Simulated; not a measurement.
# Gd4Cr4, LDA with spin-orbit coupling: a self-consistent calculation at fixed positions

Program: an electronic-structure code (development build), plane waves with its own PAW datasets. The cell is a known structure type with other elements put in, at an estimated volume. It was generated, and needn't be a real material.

## Input

Lengths are in Å, energies in eV and positions fractional. Keys for the starting density, mixing and convergence are left out.

```yaml
crystal:
  lattice:
    - [7.862746, 0.0, 0.0]
    - [0.0, 3.80465, 0.0]
    - [0.0, 0.0, 5.673445]
  atoms:
    - { symbol: Gd, position: [0.1791, 0.25, 0.3857] }
    - { symbol: Gd, position: [0.3209, 0.75, 0.8857] }
    - { symbol: Gd, position: [0.6791, 0.25, 0.1143] }
    - { symbol: Gd, position: [0.8209, 0.75, 0.6143] }
    - { symbol: Cr, position: [0.5371, 0.25, 0.6269] }
    - { symbol: Cr, position: [0.9629, 0.75, 0.1269] }
    - { symbol: Cr, position: [0.0371, 0.25, 0.8731] }
    - { symbol: Cr, position: [0.4629, 0.75, 0.3731] }
kpoints:
  mp_grid: { grid: [3, 5, 3], shift: [0.0, 0.0, 0.0] }
magnetization:
  noncollinear: true
  spin_orbit: true
scf:
  occupations: { method: fermi_dirac }
hamiltonian:
  pseudopotentials: { kind: paw_fr }
  xc: lda
basis:
  ecutwfc: 420
```

## Result

- Free energy: -49812.3157 eV per cell, -6226.5395 eV per atom (its zero depends on the PAW datasets)
- Energy extrapolated to zero smearing: -49811.5036 eV per cell
- Valence electrons: 128
- k-points at the start of the run: 12
- Spin: spinor wavefunctions, with every site's spin moment under 0.01 μB

Electrons near each atom are the smooth valence density's integral over a sphere (radii in Å: Gd 1.40, Cr 1.40). The spheres may overlap, only waves up to 11 Å⁻¹ are summed, and the values aren't ionic charges.

| Atom | Electrons |
|---|---|
| Gd 1 | 15.96 |
| Gd 2 | 15.96 |
| Gd 3 | 15.96 |
| Gd 4 | 15.96 |
| Cr 5 | 13.44 |
| Cr 6 | 13.44 |
| Cr 7 | 13.44 |
| Cr 8 | 13.44 |

Long-wave Fourier components of the smooth valence density, as its integral over the cell times exp(-iG·r), in electrons:

| h k l | d, Å | Re | Im |
|---|---|---|---|
| 1 0 1 | 4.601 | 13.8 | 0.00 |
| 1 0 -1 | 4.601 | 13.8 | 0.00 |
| 2 0 0 | 3.931 | 6.95 | 0.00 |
| 2 0 1 | 3.231 | -10.3 | 0.00 |
| 2 0 -1 | 3.231 | 10.3 | 0.00 |
| 0 1 1 | 3.160 | -1.14 | 0.00 |
| 0 1 -1 | 3.160 | 1.14 | 0.00 |
| 1 1 1 | 2.932 | 22.0 | 0.00 |
| 1 1 -1 | 2.932 | 22.0 | 0.00 |
| 1 -1 1 | 2.932 | -22.0 | 0.00 |
| 1 -1 -1 | 2.932 | -22.0 | 0.00 |
| 0 0 2 | 2.837 | 4.74 | 0.00 |
| 2 1 0 | 2.734 | -45.7 | 0.00 |
| 2 -1 0 | 2.734 | 45.7 | 0.00 |

A later search on this cell and these settings reached a lower state, so the state above isn't the ground state.
